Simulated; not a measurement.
# RbBr, revPBE: a self-consistent calculation at fixed positions

Program: an electronic-structure code (development build), plane waves with its own PAW datasets. The cell matches entry 1010048 of the Crystallography Open Database, at 1.040 times its volume per atom.

## Input

Lengths are in Å, energies in eV and positions fractional. Keys for the starting density, mixing and convergence are left out.

```yaml
crystal:
  lattice:
    - [0.0, 3.472309, 3.472309]
    - [3.472309, 0.0, 3.472309]
    - [3.472309, 3.472309, 0.0]
  atoms:
    - { symbol: Rb, position: [0.0, 0.0, 0.0] }
    - { symbol: Br, position: [0.5, 0.5, 0.5] }
kpoints:
  mp_grid: { grid: [5, 5, 5], shift: [0.0, 0.0, 0.0] }
magnetization:
  spin_polarized: false
scf:
  occupations: { method: fermi_dirac }
  lower_state_search: "off"
hamiltonian:
  pseudopotentials: { kind: paw }
  xc: revpbe
basis:
  ecutwfc: 420
```

## Result

- Free energy: -6063.3943 eV per cell, -3031.6971 eV per atom (its zero depends on the PAW datasets)
- Energy extrapolated to zero smearing: -6063.3943 eV per cell
- Valence electrons: 16
- k-points at the start of the run: 10
- Spin: not polarised

Electrons near each atom are the smooth valence density's integral over a sphere (radii in Å: Rb 1.40, Br 1.40). The spheres may overlap, only waves up to 11 Å⁻¹ are summed, and the values aren't ionic charges.

| Atom | Electrons |
|---|---|
| Rb 1 | 7.46 |
| Br 2 | 6.12 |

Long-wave Fourier components of the smooth valence density, as its integral over the cell times exp(-iG·r), in electrons:

| h k l | d, Å | Re | Im |
|---|---|---|---|
| 0 0 1 | 4.010 | 1.18 | 0.00 |
| 0 1 0 | 4.010 | 1.18 | 0.00 |
| 1 0 0 | 4.010 | 1.18 | 0.00 |
| 1 1 1 | 4.010 | 1.18 | 0.00 |
| 0 1 1 | 3.472 | 8.66 | 0.00 |
| 1 0 1 | 3.472 | 8.66 | 0.00 |
| 1 1 0 | 3.472 | 8.66 | 0.00 |
| 0 1 -1 | 2.455 | 4.79 | 0.00 |
| 1 0 -1 | 2.455 | 4.79 | 0.00 |
| 1 1 2 | 2.455 | 4.79 | 0.00 |
| 1 2 1 | 2.455 | 4.79 | 0.00 |
| 1 -1 0 | 2.455 | 4.79 | 0.00 |
| 2 1 1 | 2.455 | 4.79 | 0.00 |
| 0 1 2 | 2.094 | 1.20 | 0.00 |

This state isn't known to be the ground state.
